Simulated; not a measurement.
# ClSn, a composed functional: a self-consistent calculation at fixed positions

Program: an electronic-structure code (development build), plane waves with its own PAW datasets. The cell is a known structure type with other elements put in, then strained and with its atoms displaced. It was generated, and needn't be a real material.

## Input

Lengths are in Å, energies in eV and positions fractional. Keys for the starting density, mixing and convergence are left out.

```yaml
crystal:
  lattice:
    - [0.001103, 3.14851, 3.149383]
    - [3.148157, 0.000805, 3.149681]
    - [3.148541, 3.149192, 0.000421]
  atoms:
    - { symbol: Cl, position: [0.306601, 0.188768, 0.269331] }
    - { symbol: Sn, position: [0.070695, 0.925441, 0.99155] }
kpoints:
  mp_grid: { grid: [5, 5, 5], shift: [0.0, 0.0, 0.0] }
magnetization:
  spin_polarized: false
scf:
  occupations: { method: fermi_dirac }
  lower_state_search: "off"
hamiltonian:
  pseudopotentials: { kind: paw }
  xc: { exchange: rpbe, correlation: pbe }
basis:
  ecutwfc: 420
```

## Result

- Free energy: -7115.7077 eV per cell, -3557.8538 eV per atom (its zero depends on the PAW datasets)
- Energy extrapolated to zero smearing: -7115.6845 eV per cell
- Valence electrons: 21
- k-points at the start of the run: 63
- Spin: not polarised

Electrons near each atom are the smooth valence density's integral over a sphere (radii in Å: Cl 1.28, Sn 1.40). The spheres may overlap, only waves up to 11 Å⁻¹ are summed, and the values aren't ionic charges.

| Atom | Electrons |
|---|---|
| Cl 1 | 6.26 |
| Sn 2 | 12.06 |

Long-wave Fourier components of the smooth valence density, as its integral over the cell times exp(-iG·r), in electrons:

| h k l | d, Å | Re | Im |
|---|---|---|---|
| 1 1 1 | 3.636 | 9.71 | 5.02 |
| 0 0 1 | 3.636 | 8.83 | -3.83 |
| 0 1 0 | 3.635 | 9.99 | 0.20 |
| 1 0 0 | 3.635 | 6.93 | -8.07 |
| 1 1 0 | 3.149 | 4.67 | 0.09 |
| 1 0 1 | 3.148 | 4.46 | -1.48 |
| 0 1 1 | 3.148 | 3.68 | 3.24 |
| 2 1 1 | 2.227 | 7.38 | -3.01 |
| 1 2 1 | 2.227 | 7.03 | 3.68 |
| 1 1 2 | 2.227 | 7.89 | 0.35 |
| 0 1 -1 | 2.227 | 7.24 | 3.39 |
| 1 0 -1 | 2.226 | 7.21 | -3.32 |
| 1 -1 0 | 2.225 | 5.14 | -6.08 |
| 2 2 1 | 1.899 | 4.79 | -0.64 |

This state isn't known to be the ground state.
